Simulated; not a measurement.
# La4Bi2Zn10, r2SCAN: a self-consistent calculation at fixed positions

Program: an electronic-structure code (development build), plane waves with its own PAW datasets. The cell is a known structure type with other elements put in, then strained and with its atoms displaced. It was generated, and needn't be a real material.

## Input

Lengths are in Å, energies in eV and positions fractional. Keys for the starting density, mixing and convergence are left out.

```yaml
crystal:
  lattice:
    - [4.535901, -0.006716, -0.032765]
    - [2.280364, -8.349591, -0.042053]
    - [0.065977, -0.027968, -8.822292]
  atoms:
    - { symbol: La, position: [0.785337, 0.423727, 0.734371] }
    - { symbol: La, position: [0.195802, 0.572362, 0.262417] }
    - { symbol: La, position: [0.999356, 0.989988, 0.997144] }
    - { symbol: La, position: [0.002818, 0.997793, 0.486703] }
    - { symbol: Bi, position: [0.468572, 0.118157, 0.745185] }
    - { symbol: Bi, position: [0.552654, 0.903948, 0.263673] }
    - { symbol: Zn, position: [0.182847, 0.632652, 0.906883] }
    - { symbol: Zn, position: [0.808292, 0.379144, 0.391386] }
    - { symbol: Zn, position: [0.811794, 0.362055, 0.117022] }
    - { symbol: Zn, position: [0.190524, 0.635382, 0.605258] }
    - { symbol: Zn, position: [0.337972, 0.321038, 0.992816] }
    - { symbol: Zn, position: [0.688029, 0.682385, 0.49174] }
    - { symbol: Zn, position: [0.658239, 0.679001, 0.007715] }
    - { symbol: Zn, position: [0.374389, 0.29939, 0.514184] }
    - { symbol: Zn, position: [0.604299, 0.79816, 0.75068] }
    - { symbol: Zn, position: [0.378462, 0.200927, 0.23611] }
kpoints:
  mp_grid: { grid: [4, 2, 2], shift: [0.0, 0.0, 0.0] }
magnetization:
  spin_polarized: false
scf:
  occupations: { method: fermi_dirac }
  lower_state_search: "off"
hamiltonian:
  pseudopotentials: { kind: paw }
  xc: r2scan
basis:
  ecutwfc: 500
```

## Result

- Free energy: -83144.7438 eV per cell, -5196.5465 eV per atom (its zero depends on the PAW datasets)
- Energy extrapolated to zero smearing: -83144.6528 eV per cell
- Valence electrons: 194
- k-points at the start of the run: 12
- Spin: not polarised

Electrons near each atom are the smooth valence density's integral over a sphere (radii in Å: La 1.40, Bi 1.40, Zn 1.40). The spheres may overlap, only waves up to 11 Å⁻¹ are summed, and the values aren't ionic charges.

| Atom | Electrons |
|---|---|
| La 1 | 8.28 |
| La 2 | 8.30 |
| La 3 | 8.18 |
| La 4 | 8.21 |
| Bi 5 | 13.15 |
| Bi 6 | 13.19 |
| Zn 7 | 11.44 |
| Zn 8 | 11.49 |
| Zn 9 | 11.42 |
| Zn 10 | 11.42 |
| Zn 11 | 11.45 |
| Zn 12 | 11.53 |
| Zn 13 | 11.42 |
| Zn 14 | 11.49 |
| Zn 15 | 11.33 |
| Zn 16 | 11.46 |

Long-wave Fourier components of the smooth valence density, as its integral over the cell times exp(-iG·r), in electrons:

| h k l | d, Å | Re | Im |
|---|---|---|---|
| 0 0 1 | 8.822 | -2.07 | -1.72 |
| 0 1 0 | 8.346 | -18.7 | -0.94 |
| 0 1 1 | 6.082 | -15.7 | -0.70 |
| 0 1 -1 | 6.044 | 14.3 | -0.04 |
| 0 0 2 | 4.411 | 7.92 | -0.84 |
| 1 1 0 | 4.380 | -26.3 | 3.76 |
| 1 0 0 | 4.374 | -25.8 | 2.90 |
| 0 2 0 | 4.173 | -21.9 | -1.27 |
| 1 1 1 | 3.948 | -8.78 | 2.06 |
| 1 0 1 | 3.938 | 6.37 | -6.43 |
| 0 1 2 | 3.910 | -26.2 | 5.30 |
| 1 0 -1 | 3.899 | -4.67 | -0.81 |
| 1 1 -1 | 3.899 | 11.0 | -1.03 |
| 0 1 -2 | 3.890 | -15.7 | 2.17 |

This state isn't known to be the ground state.
